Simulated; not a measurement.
# Pr2Mn4Si4, PBE: a self-consistent calculation at fixed positions

Program: an electronic-structure code (development build), plane waves with its own PAW datasets. The cell is strained, with displaced atoms. It was generated, and needn't be a real material.

## Input

Lengths are in Å, energies in eV and positions fractional. Keys for the starting density, mixing and convergence are left out.

```yaml
crystal:
  lattice:
    - [-2.04612, 1.975422, 5.334026]
    - [4.075552, 0.036512, -0.020275]
    - [0.073024, 7.905944, 0.026209]
  atoms:
    - { symbol: Pr, position: [0.958263, 0.924204, 0.989215] }
    - { symbol: Pr, position: [0.984375, 0.061906, 0.478874] }
    - { symbol: Mn, position: [0.504278, 0.26899, 0.596948] }
    - { symbol: Mn, position: [0.479885, 0.304378, 0.101275] }
    - { symbol: Mn, position: [0.502431, 0.71182, 0.881846] }
    - { symbol: Mn, position: [0.538432, 0.780828, 0.340841] }
    - { symbol: Si, position: [0.727927, 0.313482, 0.299757] }
    - { symbol: Si, position: [0.768196, 0.414406, 0.818615] }
    - { symbol: Si, position: [0.262792, 0.594321, 0.198653] }
    - { symbol: Si, position: [0.218024, 0.642907, 0.715822] }
kpoints:
  mp_grid: { grid: [4, 5, 3], shift: [0.0, 0.0, 0.0] }
magnetization:
  spin_polarized: false
scf:
  occupations: { method: fermi_dirac }
  lower_state_search: "off"
hamiltonian:
  pseudopotentials: { kind: paw }
  xc: pbe
basis:
  ecutwfc: 420
```

## Result

- Free energy: -32007.7292 eV per cell, -3200.7729 eV per atom (its zero depends on the PAW datasets)
- Energy extrapolated to zero smearing: -32007.2152 eV per cell
- Valence electrons: 102
- k-points at the start of the run: 31
- Spin: not polarised

Electrons near each atom are the smooth valence density's integral over a sphere (radii in Å: Pr 1.40, Mn 1.40, Si 1.40). The spheres may overlap, only waves up to 11 Å⁻¹ are summed, and the values aren't ionic charges.

| Atom | Electrons |
|---|---|
| Pr 1 | 10.56 |
| Pr 2 | 10.45 |
| Mn 3 | 14.50 |
| Mn 4 | 15.10 |
| Mn 5 | 14.79 |
| Mn 6 | 14.95 |
| Si 7 | 4.01 |
| Si 8 | 3.82 |
| Si 9 | 4.02 |
| Si 10 | 3.50 |

Long-wave Fourier components of the smooth valence density, as its integral over the cell times exp(-iG·r), in electrons:

| h k l | d, Å | Re | Im |
|---|---|---|---|
| 0 0 1 | 7.394 | 3.33 | -3.43 |
| 1 0 0 | 5.317 | -33.3 | 5.57 |
| 1 0 1 | 5.295 | -1.22 | 1.24 |
| 1 -1 0 | 3.818 | 18.7 | 2.91 |
| 0 1 0 | 3.792 | 2.59 | 0.63 |
| 1 0 -1 | 3.735 | -3.61 | -4.03 |
| 1 0 2 | 3.713 | 1.60 | 4.48 |
| 0 0 2 | 3.697 | 12.2 | 3.71 |
| 0 1 1 | 3.593 | -5.78 | 5.82 |
| 1 -1 1 | 3.552 | 10.3 | -3.17 |
| 1 -1 -1 | 3.252 | 1.77 | 0.15 |
| 0 1 -1 | 3.191 | -6.17 | 10.6 |
| 0 1 2 | 2.863 | -27.0 | -3.67 |
| 2 0 1 | 2.842 | -0.52 | 5.63 |

This state isn't known to be the ground state.
